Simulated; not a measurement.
# K2C2, r2SCAN: a self-consistent calculation at fixed positions

Program: an electronic-structure code (development build), plane waves with its own PAW datasets. The cell is strained, with displaced atoms. It was generated, and needn't be a real material.

## Input

Lengths are in Å, energies in eV and positions fractional. Keys for the starting density, mixing and convergence are left out.

```yaml
crystal:
  lattice:
    - [0.006481, 4.414594, 0.056514]
    - [3.974235, -2.201677, -0.105186]
    - [1.471946, 2.116921, -7.679742]
  atoms:
    - { symbol: K, position: [0.008929, 0.994695, 0.004227] }
    - { symbol: K, position: [0.01439, 0.497374, 0.502962] }
    - { symbol: C, position: [0.48719, 0.747138, 0.738163] }
    - { symbol: C, position: [0.550949, 0.275565, 0.247092] }
kpoints:
  mp_grid: { grid: [5, 5, 3], shift: [0.5, 0.5, 0.0] }
magnetization:
  spin_polarized: false
scf:
  occupations: { method: fermi_dirac }
  lower_state_search: "off"
hamiltonian:
  pseudopotentials: { kind: paw }
  xc: r2scan
basis:
  ecutwfc: 500
```

## Result

- Free energy: -3576.4029 eV per cell, -894.1007 eV per atom (its zero depends on the PAW datasets)
- Energy extrapolated to zero smearing: -3576.2178 eV per cell
- Valence electrons: 26
- k-points at the start of the run: 38
- Spin: not polarised

Electrons near each atom are the smooth valence density's integral over a sphere (radii in Å: K 1.40, C 1.06). The spheres may overlap, only waves up to 11 Å⁻¹ are summed, and the values aren't ionic charges.

| Atom | Electrons |
|---|---|
| K 1 | 7.81 |
| K 2 | 7.82 |
| C 3 | 3.02 |
| C 4 | 3.03 |

Long-wave Fourier components of the smooth valence density, as its integral over the cell times exp(-iG·r), in electrons:

| h k l | d, Å | Re | Im |
|---|---|---|---|
| 0 0 1 | 7.676 | -0.22 | -0.07 |
| 0 1 0 | 3.893 | -0.52 | 0.14 |
| 0 0 2 | 3.838 | 6.48 | -1.07 |
| 1 -1 0 | 3.825 | -0.63 | 0.14 |
| 1 0 1 | 3.809 | 1.31 | 0.06 |
| 0 1 1 | 3.803 | 6.47 | 0.17 |
| 1 0 0 | 3.668 | 6.45 | -0.22 |
| 1 -1 1 | 3.611 | 6.25 | -1.40 |
| 1 -1 -1 | 3.263 | 15.6 | -1.28 |
| 0 1 -1 | 3.215 | 15.4 | -0.06 |
| 1 0 2 | 3.204 | 15.2 | -1.38 |
| 0 1 2 | 3.068 | 0.64 | 0.02 |
| 1 0 -1 | 2.965 | -0.71 | 0.33 |
| 1 -1 2 | 2.899 | 0.69 | 0.04 |

This state isn't known to be the ground state.
